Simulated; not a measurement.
# Ba2CuBiO2, a composed functional: a self-consistent calculation at fixed positions

Program: an electronic-structure code (development build), plane waves with its own PAW datasets. The cell is a known structure type with other elements put in, then strained and with its atoms displaced. It was generated, and needn't be a real material.

## Input

Lengths are in Å, energies in eV and positions fractional. Keys for the starting density, mixing and convergence are left out.

```yaml
crystal:
  lattice:
    - [4.240781, 0.009416, -0.02685]
    - [-2.112236, 3.623463, 0.08151]
    - [-2.179172, 1.384757, 9.463976]
  atoms:
    - { symbol: Ba, position: [0.743684, 0.241159, 0.236087] }
    - { symbol: Ba, position: [0.272058, 0.746079, 0.75996] }
    - { symbol: Cu, position: [0.503319, 0.488096, 0.503765] }
    - { symbol: Bi, position: [0.000484, 0.000536, 0.993036] }
    - { symbol: O, position: [0.439025, 0.561645, 0.321988] }
    - { symbol: O, position: [0.585177, 0.442595, 0.689756] }
kpoints:
  mp_grid: { grid: [4, 4, 1], shift: [0, 0, 0] }
magnetization:
  spin_polarized: false
scf:
  occupations: { method: fermi_dirac, width: 0.0291 }
hamiltonian:
  pseudopotentials: { kind: paw }
  xc: { exchange: pbe, correlation: pbe, exx: { coeff: 0.157 } }
basis:
  ecutwfc: 420
```

## Result

The hybrid ran on the mesh above. Its free energy and density were then corrected to a 5×5×2 mesh, by adding the change that a PBE run showed between the two meshes.

- Free energy: -32062.2947 eV per cell, -5343.7158 eV per atom (its zero depends on the PAW datasets)
- Valence electrons: 66
- k-points at the start of the run: 10
- Spin: not polarised

Electrons near each atom are the smooth valence density's integral over a sphere (radii in Å: Ba 1.40, Cu 1.40, Bi 1.40, O 0.95). The spheres may overlap, only waves up to 11 Å⁻¹ are summed, and the values aren't ionic charges.

| Atom | Electrons |
|---|---|
| Ba 1 | 7.45 |
| Ba 2 | 7.48 |
| Cu 3 | 19.60 |
| Bi 4 | 12.93 |
| O 5 | 5.73 |
| O 6 | 5.71 |

Long-wave Fourier components of the smooth valence density, as its integral over the cell times exp(-iG·r), in electrons:

| h k l | d, Å | Re | Im |
|---|---|---|---|
| 0 0 1 | 9.422 | -7.90 | 1.25 |
| 0 0 2 | 4.711 | 8.37 | 0.44 |
| 1 0 0 | 3.642 | -16.1 | 1.02 |
| 1 -1 -1 | 3.637 | -15.8 | 0.98 |
| 0 1 0 | 3.580 | -15.4 | -1.06 |
| 0 1 1 | 3.545 | 22.9 | 0.35 |
| 1 0 -1 | 3.544 | 23.5 | -0.13 |
| 1 -1 0 | 3.511 | 22.5 | -1.10 |
| 1 -1 -2 | 3.286 | 32.6 | -2.38 |
| 1 0 1 | 3.267 | 31.1 | -0.56 |
| 0 1 -1 | 3.178 | 31.2 | 1.28 |
| 0 0 3 | 3.141 | 0.50 | 1.06 |
| 0 1 2 | 3.106 | -4.47 | -0.09 |
| 1 0 -2 | 3.066 | -4.47 | -1.09 |

This state isn't known to be the ground state.
